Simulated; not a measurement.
# Ni2TmSi2, PBE: a self-consistent calculation at fixed positions

Program: an electronic-structure code (development build), plane waves with its own PAW datasets. The cell is a known structure type with other elements put in, at an estimated volume. It was generated, and needn't be a real material.

## Input

Lengths are in Å, energies in eV and positions fractional. Keys for the starting density, mixing and convergence are left out.

```yaml
crystal:
  lattice:
    - [0.0, 3.90001211, 0.0]
    - [3.90001211, 0.0, 0.0]
    - [1.95000556, 1.95000556, -4.71754862]
  atoms:
    - { symbol: Ni, position: [0.75, 0.25, 0.5] }
    - { symbol: Ni, position: [0.25, 0.75, 0.5] }
    - { symbol: Tm, position: [0.0, 0.0, 0.0] }
    - { symbol: Si, position: [0.39, 0.39, 0.22] }
    - { symbol: Si, position: [0.61, 0.61, 0.78] }
kpoints:
  mp_grid: { grid: [5, 5, 4], shift: [0.0, 0.0, 0.5] }
magnetization:
  spin_polarized: true
scf:
  occupations: { method: fermi_dirac }
hamiltonian:
  pseudopotentials: { kind: paw }
  xc: pbe
basis:
  ecutwfc: 420
```

## Result

- Free energy: -25865.9860 eV per cell, -5173.1972 eV per atom (its zero depends on the PAW datasets)
- Energy extrapolated to zero smearing: -25865.8472 eV per cell
- Valence electrons: 67
- k-points at the start of the run: 50 (the crystal's symmetry wasn't imposed)
- Spin: collinear
- Total spin moment of the cell: about 1.5 μB

Electrons near each atom are the smooth valence density's integral over a sphere (radii in Å: Ni 1.38, Tm 1.40, Si 1.40). The spheres may overlap, only waves up to 11 Å⁻¹ are summed, and the values aren't ionic charges. The spin moments are the program's own, from other spheres that don't overlap.

| Atom | Electrons | Spin moment, μB |
|---|---|---|
| Ni 1 | 17.95 | 0.01 |
| Ni 2 | 17.95 | 0.01 |
| Tm 3 | 21.00 | 1.48 |
| Si 4 | 3.95 | 0.00 |
| Si 5 | 3.95 | 0.00 |

Long-wave Fourier components of the smooth valence density, as its integral over the cell times exp(-iG·r), in electrons:

| h k l | d, Å | Re | Im |
|---|---|---|---|
| 0 0 1 | 4.718 | -11.7 | 0.00 |
| 0 1 0 | 3.604 | 14.7 | 0.00 |
| 1 0 0 | 3.604 | 14.7 | 0.00 |
| 0 1 1 | 3.604 | 14.7 | 0.00 |
| 1 0 1 | 3.604 | 14.7 | 0.00 |
| 1 -1 0 | 2.758 | -9.50 | 0.00 |
| 1 1 1 | 2.758 | -9.50 | 0.00 |
| 0 1 -1 | 2.448 | 14.1 | 0.00 |
| 1 0 -1 | 2.448 | 14.1 | 0.00 |
| 0 1 2 | 2.448 | 14.1 | 0.00 |
| 1 0 2 | 2.448 | 14.1 | 0.00 |
| 1 1 0 | 2.381 | 37.5 | 0.00 |
| 1 -1 1 | 2.381 | 37.5 | 0.00 |
| 1 -1 -1 | 2.381 | 37.5 | 0.00 |

This state isn't known to be the ground state. An open f shell has many self-consistent states, and a run often ends in a higher one.
